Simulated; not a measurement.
# KPF6, PBEsol: a self-consistent calculation at fixed positions

Program: an electronic-structure code (development build), plane waves with its own PAW datasets. The cell is a known structure type with other elements put in, at an estimated volume. It was generated, and needn't be a real material.

## Input

Lengths are in Å, energies in eV and positions fractional. Keys for the starting density, mixing and convergence are left out.

```yaml
crystal:
  lattice:
    - [3.612196, 2.085498, 2.383883]
    - [-3.612196, 2.085498, 2.383883]
    - [0.0, -4.171005, 2.383883]
  atoms:
    - { symbol: K, position: [0.5, 0.50001, 0.5] }
    - { symbol: P, position: [0.0, 0.0, 0.0] }
    - { symbol: F, position: [0.2673, 0.2254, 0.9216] }
    - { symbol: F, position: [0.9216, 0.2673, 0.2254] }
    - { symbol: F, position: [0.2254, 0.9216, 0.2673] }
    - { symbol: F, position: [0.7327, 0.7746, 0.0784] }
    - { symbol: F, position: [0.0784, 0.7327, 0.7746] }
    - { symbol: F, position: [0.7746, 0.0784, 0.7327] }
kpoints:
  mp_grid: { grid: [4, 4, 4], shift: [0.5, 0.5, 0.5] }
magnetization:
  spin_polarized: false
scf:
  occupations: { method: fermi_dirac }
  lower_state_search: "off"
hamiltonian:
  pseudopotentials: { kind: paw }
  xc: pbesol
basis:
  ecutwfc: 420
```

## Result

- Free energy: -7064.3764 eV per cell, -883.0470 eV per atom (its zero depends on the PAW datasets)
- Energy extrapolated to zero smearing: -7064.3764 eV per cell
- Valence electrons: 56
- k-points at the start of the run: 12
- Spin: not polarised

Electrons near each atom are the smooth valence density's integral over a sphere (radii in Å: K 1.40, P 1.39, F 0.96). The spheres may overlap, only waves up to 11 Å⁻¹ are summed, and the values aren't ionic charges.

| Atom | Electrons |
|---|---|
| K 1 | 7.80 |
| P 2 | 8.95 |
| F 3 | 6.76 |
| F 4 | 6.76 |
| F 5 | 6.76 |
| F 6 | 6.76 |
| F 7 | 6.76 |
| F 8 | 6.76 |

Long-wave Fourier components of the smooth valence density, as its integral over the cell times exp(-iG·r), in electrons:

| h k l | d, Å | Re | Im |
|---|---|---|---|
| 1 0 0 | 4.709 | 7.86 | 0.00 |
| 0 0 1 | 4.709 | 7.86 | 0.00 |
| 0 1 0 | 4.709 | 7.86 | 0.00 |
| 0 1 -1 | 3.612 | 8.62 | 0.00 |
| 1 0 -1 | 3.612 | 8.62 | 0.00 |
| 1 -1 0 | 3.612 | 8.62 | 0.00 |
| 0 1 1 | 3.104 | 6.43 | 0.00 |
| 1 0 1 | 3.104 | 6.43 | 0.00 |
| 1 1 0 | 3.104 | 6.43 | 0.00 |
| 1 1 -1 | 2.866 | 4.81 | 0.00 |
| 1 -1 1 | 2.866 | 4.81 | 0.00 |
| 1 -1 -1 | 2.866 | 4.81 | 0.00 |
| 1 1 1 | 2.384 | -27.3 | 0.00 |
| 2 0 0 | 2.354 | -8.24 | 0.00 |

This state isn't known to be the ground state.
